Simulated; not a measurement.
# B2PdBr4, r2SCAN +U with spin-orbit coupling: a self-consistent calculation at fixed positions

Program: an electronic-structure code (development build), plane waves with its own PAW datasets. The cell is a known structure type with other elements put in, then strained and with its atoms displaced. It was generated, and needn't be a real material.

## Input

Lengths are in Å, energies in eV and positions fractional. Keys for the starting density, mixing and convergence are left out.

```yaml
crystal:
  lattice:
    - [0.006108, 4.576595, 0.017665]
    - [4.520638, 0.006108, 0.032297]
    - [2.213115, 2.263863, -7.04026]
  atoms:
    - { symbol: B, position: [0.337896, 0.334739, 0.288684] }
    - { symbol: B, position: [0.662974, 0.671045, 0.696468] }
    - { symbol: Pd, position: [0.007873, 0.008904, 0.00515], spin: 1, spin_axis: [0.2867, 0.29327, -0.91203] }
    - { symbol: Br, position: [0.509992, 0.99116, 0.021064] }
    - { symbol: Br, position: [0.019273, 0.533063, 0.994996] }
    - { symbol: Br, position: [0.734479, 0.253254, 0.513894] }
    - { symbol: Br, position: [0.264607, 0.759185, 0.499899] }
kpoints:
  mp_grid: { grid: [4, 4, 3], shift: [0.0, 0.0, 0.5] }
magnetization:
  noncollinear: true
  spin_orbit: true
scf:
  occupations: { method: fermi_dirac }
hamiltonian:
  pseudopotentials: { kind: paw_fr }
  xc: r2scan
  hubbard:
    projectors: all-electron-ortho-atomic
    sites: [{ species: Pd, l: d, u_eff: 2.59 }]
basis:
  ecutwfc: 500
```

## Result

- Free energy: -18440.2132 eV per cell, -2634.3162 eV per atom (its zero depends on the PAW datasets)
- Energy extrapolated to zero smearing: -18440.1477 eV per cell
- Valence electrons: 52
- k-points at the start of the run: 48
- Spin: spinor wavefunctions, with every site's spin moment under 0.01 μB

Electrons near each atom are the smooth valence density's integral over a sphere (radii in Å: B 1.15, Pd 1.40, Br 1.40). The spheres may overlap, only waves up to 11 Å⁻¹ are summed, and the values aren't ionic charges.

| Atom | Electrons |
|---|---|
| B 1 | 1.91 |
| B 2 | 1.93 |
| Pd 3 | 17.87 |
| Br 4 | 6.43 |
| Br 5 | 6.50 |
| Br 6 | 6.01 |
| Br 7 | 6.02 |

Eigenvalues of the Hubbard occupation matrices (spin and orbital together):

- Pd 3 4d: 0.71 0.71 0.97 0.97 0.98 0.98 0.98 0.98 0.99 0.99

Long-wave Fourier components of the smooth valence density, as its integral over the cell times exp(-iG·r), in electrons:

| h k l | d, Å | Re | Im |
|---|---|---|---|
| 0 0 1 | 7.064 | 15.0 | -0.67 |
| 1 0 0 | 4.364 | 11.5 | -0.98 |
| 1 0 1 | 4.344 | 12.4 | -0.79 |
| 0 1 0 | 4.323 | 12.7 | 0.42 |
| 0 1 1 | 4.288 | 12.0 | -0.88 |
| 0 0 2 | 3.532 | 24.8 | -2.42 |
| 1 0 -1 | 3.295 | 15.8 | -1.00 |
| 0 1 -1 | 3.285 | 14.5 | 0.95 |
| 1 0 2 | 3.270 | 14.7 | -0.38 |
| 0 1 2 | 3.238 | 14.0 | -1.50 |
| 1 1 1 | 3.220 | 2.01 | 0.29 |
| 1 -1 0 | 3.212 | 2.04 | -0.05 |
| 1 1 0 | 2.947 | 10.6 | -0.47 |
| 1 -1 1 | 2.929 | 11.0 | 0.02 |

This state isn't known to be the ground state.
